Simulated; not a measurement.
# Pr2K2Te4, PBE +U: a self-consistent calculation at fixed positions

Program: an electronic-structure code (development build), plane waves with its own PAW datasets. The cell is strained, with displaced atoms. It was generated, and needn't be a real material.

## Input

Lengths are in Å, energies in eV and positions fractional. Keys for the starting density, mixing and convergence are left out.

```yaml
crystal:
  lattice:
    - [6.859632, 3.872771, 0.019915]
    - [-2.367906, 4.013694, -0.024031]
    - [0.079551, -2.678951, 8.208299]
  atoms:
    - { symbol: Pr, position: [0.024881, 0.993163, 0.975847] }
    - { symbol: Pr, position: [0.510011, 0.538425, 0.003041] }
    - { symbol: K, position: [0.268077, 0.754812, 0.512487] }
    - { symbol: K, position: [0.744427, 0.230308, 0.459269] }
    - { symbol: Te, position: [0.090922, 0.342181, 0.789448] }
    - { symbol: Te, position: [0.630979, 0.967908, 0.806378] }
    - { symbol: Te, position: [0.36537, 0.1094, 0.212174] }
    - { symbol: Te, position: [0.85314, 0.574159, 0.222404] }
kpoints:
  mp_grid: { grid: [3, 4, 3], shift: [0.5, 0.0, 0.0] }
magnetization:
  spin_polarized: true
scf:
  occupations: { method: methfessel_paxton, width: 0.0315 }
hamiltonian:
  pseudopotentials: { kind: paw }
  xc: pbe
  hubbard:
    projectors: all-electron-ortho-atomic
    sites: [{ species: Pr, l: f, u: 7.55, j: 0.83 }]
basis:
  ecutwfc: 420
```

## Result

- Free energy: -44873.9710 eV per cell, -5609.2464 eV per atom (its zero depends on the PAW datasets)
- Energy extrapolated to zero smearing: -44873.9710 eV per cell
- Valence electrons: 108
- k-points at the start of the run: 19
- Spin: collinear
- Total spin moment of the cell: about 4.0 μB

Electrons near each atom are the smooth valence density's integral over a sphere (radii in Å: Pr 1.40, K 1.40, Te 1.40). The spheres may overlap, only waves up to 11 Å⁻¹ are summed, and the values aren't ionic charges. The spin moments are the program's own, from other spheres that don't overlap.

| Atom | Electrons | Spin moment, μB |
|---|---|---|
| Pr 1 | 10.41 | 1.96 |
| Pr 2 | 10.32 | 2.00 |
| K 3 | 7.82 | 0.00 |
| K 4 | 7.86 | 0.00 |
| Te 5 | 14.33 | -0.02 |
| Te 6 | 14.24 | -0.02 |
| Te 7 | 14.24 | -0.02 |
| Te 8 | 14.21 | -0.02 |

Long-wave Fourier components of the smooth valence density, as its integral over the cell times exp(-iG·r), in electrons:

| h k l | d, Å | Re | Im |
|---|---|---|---|
| 0 0 1 | 8.199 | 21.4 | -0.74 |
| 1 0 0 | 7.783 | 0.21 | 2.64 |
| 1 0 -1 | 6.134 | -1.53 | -4.44 |
| 1 0 1 | 5.256 | 0.94 | 4.96 |
| 0 1 -1 | 4.494 | -1.33 | -8.19 |
| 0 1 0 | 4.470 | 5.17 | -7.79 |
| 0 0 2 | 4.100 | -14.1 | 8.06 |
| 1 -1 0 | 3.983 | -6.07 | -0.61 |
| 1 1 -1 | 3.930 | 0.41 | -5.53 |
| 2 0 0 | 3.891 | 1.85 | -1.80 |
| 1 0 -2 | 3.881 | 3.35 | -6.39 |
| 1 -1 1 | 3.854 | -18.2 | -0.78 |
| 1 1 0 | 3.777 | -14.7 | -7.76 |
| 2 0 -1 | 3.745 | -16.4 | -16.0 |

This state isn't known to be the ground state. An open f shell has many self-consistent states, and a run often ends in a higher one.
